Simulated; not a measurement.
# F6Au2, PBE: a self-consistent calculation at fixed positions

Program: an electronic-structure code (development build), plane waves with its own PAW datasets. The cell is a known structure type with other elements put in, at an estimated volume. It was generated, and needn't be a real material.

## Input

Lengths are in Å, energies in eV and positions fractional. Keys for the starting density, mixing and convergence are left out.

```yaml
crystal:
  lattice:
    - [2.331805, -1.698824, -4.257414]
    - [0.0, 2.885015, -4.257414]
    - [3.339531, 1.698824, 4.257414]
  atoms:
    - { symbol: F, position: [0.917, 0.583, 0.75] }
    - { symbol: F, position: [0.25, 0.917, 0.75] }
    - { symbol: F, position: [0.583, 0.25, 0.75] }
    - { symbol: F, position: [0.083, 0.417, 0.25] }
    - { symbol: F, position: [0.75, 0.083, 0.25] }
    - { symbol: F, position: [0.417, 0.75, 0.25] }
    - { symbol: Au, position: [0.0, 0.0, 0.0] }
    - { symbol: Au, position: [0.5, 0.5, 0.5] }
kpoints:
  mp_grid: { grid: [4, 4, 4], shift: [0.0, 0.0, 0.0] }
magnetization:
  spin_polarized: false
scf:
  occupations: { method: fermi_dirac }
  lower_state_search: "off"
hamiltonian:
  pseudopotentials: { kind: paw }
  xc: pbe
basis:
  ecutwfc: 420
```

## Result

- Free energy: -31139.1374 eV per cell, -3892.3922 eV per atom (its zero depends on the PAW datasets)
- Energy extrapolated to zero smearing: -31139.0579 eV per cell
- Valence electrons: 80
- k-points at the start of the run: 13
- Spin: not polarised

Electrons near each atom are the smooth valence density's integral over a sphere (radii in Å: F 0.96, Au 1.40). The spheres may overlap, only waves up to 11 Å⁻¹ are summed, and the values aren't ionic charges.

| Atom | Electrons |
|---|---|
| F 1 | 6.65 |
| F 2 | 6.65 |
| F 3 | 6.65 |
| F 4 | 6.65 |
| F 5 | 6.65 |
| F 6 | 6.65 |
| Au 7 | 17.77 |
| Au 8 | 17.77 |

Long-wave Fourier components of the smooth valence density, as the integral over the cell of the density times exp(-iG·r), in electrons:

| h k l | d, Å | Re | Im |
|---|---|---|---|
| 1 0 -1 | 3.795 | 27.0 | 0.00 |
| 1 1 0 | 3.795 | 27.0 | 0.00 |
| 0 1 -1 | 3.795 | 27.0 | 0.00 |
| 1 1 -2 | 2.811 | 21.8 | 0.00 |
| 0 1 1 | 2.811 | 21.8 | 0.00 |
| 1 0 1 | 2.811 | 21.8 | 0.00 |
| 2 1 -1 | 2.571 | 5.22 | 0.00 |
| 1 2 -1 | 2.571 | 5.22 | 0.00 |
| 1 -1 0 | 2.571 | 5.22 | 0.00 |
| 0 0 2 | 2.416 | -9.60 | 0.00 |
| 1 2 -2 | 2.270 | -23.2 | 0.00 |
| 1 -1 1 | 2.270 | 23.2 | 0.00 |
| 2 1 0 | 2.270 | -23.2 | 0.00 |
| 2 1 -2 | 2.270 | 23.2 | 0.00 |

This state isn't known to be the ground state.
